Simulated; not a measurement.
# Be3Mn3Ge3, r2SCAN: a self-consistent calculation at fixed positions

Program: an electronic-structure code (development build), plane waves with its own PAW datasets. The cell is a known structure type with other elements put in, at an estimated volume. It was generated, and needn't be a real material.

## Input

Lengths are in Å, energies in eV and positions fractional. Keys for the starting density, mixing and convergence are left out.

```yaml
crystal:
  lattice:
    - [6.146495, 0.0, 0.0]
    - [-3.073248, 5.323025, 0.0]
    - [0.0, 0.0, 3.412527]
  atoms:
    - { symbol: Be, position: [0.582, 0.0, 0.5] }
    - { symbol: Be, position: [0.418, 0.418, 0.5] }
    - { symbol: Be, position: [0.0, 0.582, 0.5] }
    - { symbol: Mn, position: [0.252, 0.0, 0.0] }
    - { symbol: Mn, position: [0.748, 0.748, 0.0] }
    - { symbol: Mn, position: [0.0, 0.252, 0.0] }
    - { symbol: Ge, position: [0.3333, 0.6667, 0.0] }
    - { symbol: Ge, position: [0.6667, 0.3333, 0.0] }
    - { symbol: Ge, position: [0.0, 0.0, 0.5] }
kpoints:
  mp_grid: { grid: [4, 4, 5], shift: [0.0, 0.0, 0.0] }
magnetization:
  spin_polarized: false
scf:
  occupations: { method: methfessel_paxton, width: 0.0218 }
  lower_state_search: "off"
hamiltonian:
  pseudopotentials: { kind: paw }
  xc: r2scan
basis:
  ecutwfc: 500
```

## Result

- Free energy: -24896.0603 eV per cell, -2766.2289 eV per atom (its zero depends on the PAW datasets)
- Energy extrapolated to zero smearing: -24896.0599 eV per cell
- Valence electrons: 93
- k-points at the start of the run: 21
- Spin: not polarised

Electrons near each atom are the smooth valence density's integral over a sphere (radii in Å: Be 1.31, Mn 1.40, Ge 1.40). The spheres may overlap, only waves up to 11 Å⁻¹ are summed, and the values aren't ionic charges.

| Atom | Electrons |
|---|---|
| Be 1 | 1.79 |
| Be 2 | 1.79 |
| Be 3 | 1.79 |
| Mn 4 | 14.94 |
| Mn 5 | 14.94 |
| Mn 6 | 14.94 |
| Ge 7 | 13.43 |
| Ge 8 | 13.43 |
| Ge 9 | 13.84 |

Long-wave Fourier components of the smooth valence density, as its integral over the cell times exp(-iG·r), in electrons:

| h k l | d, Å | Re | Im |
|---|---|---|---|
| 0 1 0 | 5.323 | 11.9 | 0.00 |
| 1 0 0 | 5.323 | 11.9 | 0.00 |
| 1 -1 0 | 5.323 | 11.9 | 0.00 |
| 0 0 1 | 3.413 | 42.1 | 0.00 |
| 1 1 0 | 3.073 | 17.9 | -20.5 |
| 2 -1 0 | 3.073 | 17.9 | 20.5 |
| 1 -2 0 | 3.073 | 17.9 | -20.5 |
| 0 1 1 | 2.873 | -8.67 | 0.00 |
| 0 1 -1 | 2.873 | -8.67 | 0.00 |
| 1 0 1 | 2.873 | -8.67 | 0.00 |
| 1 0 -1 | 2.873 | -8.67 | 0.00 |
| 1 -1 1 | 2.873 | -8.69 | 0.00 |
| 1 -1 -1 | 2.873 | -8.69 | 0.00 |
| 0 2 0 | 2.662 | -8.90 | 0.00 |

This state isn't known to be the ground state.
